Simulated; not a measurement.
# YSe2, HSE06: a self-consistent calculation at fixed positions

Program: an electronic-structure code (development build), plane waves with its own PAW datasets. The cell is a known structure type with other elements put in, then strained and with its atoms displaced. It was generated, and needn't be a real material.

## Input

Lengths are in Å, energies in eV and positions fractional. Keys for the starting density, mixing and convergence are left out.

```yaml
crystal:
  lattice:
    - [1.878364, 3.255379, -0.033345]
    - [-1.993699, 3.321968, 0.00236]
    - [-0.057541, -0.02883, 6.35173]
  atoms:
    - { symbol: "Y", position: [0.102354, 0.940827, 0.028098] }
    - { symbol: Se, position: [0.347175, 0.372393, 0.238388] }
    - { symbol: Se, position: [0.678734, 0.650368, 0.782478] }
kpoints:
  mp_grid: { grid: [3, 3, 2], shift: [0, 0, 0] }
magnetization:
  spin_polarized: false
scf:
  occupations: { method: fermi_dirac }
hamiltonian:
  pseudopotentials: { kind: paw }
  xc: hse06
basis:
  ecutwfc: 420
```

## Result

The hybrid ran on the mesh above. Its free energy and density were then corrected to a 6×5×3 mesh, by adding the change that a PBE run showed between the two meshes.

- Free energy: -14794.5385 eV per cell, -4931.5128 eV per atom (its zero depends on the PAW datasets)
- Valence electrons: 43
- k-points at the start of the run: 10
- Spin: not polarised

Electrons near each atom are the smooth valence density's integral over a sphere (radii in Å: Y 1.40, Se 1.40). The spheres may overlap, only waves up to 11 Å⁻¹ are summed, and the values aren't ionic charges.

| Atom | Electrons |
|---|---|
| Y 1 | 9.29 |
| Se 2 | 15.25 |
| Se 3 | 15.06 |

Long-wave Fourier components of the smooth valence density, as its integral over the cell times exp(-iG·r), in electrons:

| h k l | d, Å | Re | Im |
|---|---|---|---|
| 0 0 1 | 6.351 | 12.8 | -1.83 |
| 0 1 0 | 3.387 | -9.50 | 3.26 |
| 1 1 0 | 3.287 | -2.08 | -0.34 |
| 1 0 0 | 3.285 | -6.97 | -2.60 |
| 0 0 2 | 3.175 | -16.2 | 0.87 |
| 0 1 1 | 3.002 | -13.2 | 3.61 |
| 0 1 -1 | 2.975 | 18.9 | 2.62 |
| 1 0 -1 | 2.943 | 21.4 | -2.63 |
| 1 1 -1 | 2.931 | -15.9 | 1.34 |
| 1 1 1 | 2.908 | 23.0 | -6.28 |
| 1 0 1 | 2.894 | -16.1 | -0.84 |
| 0 1 2 | 2.330 | 10.8 | -1.31 |
| 1 0 -2 | 2.307 | 16.5 | -0.25 |
| 0 1 -2 | 2.304 | 17.7 | 3.23 |

This state isn't known to be the ground state.
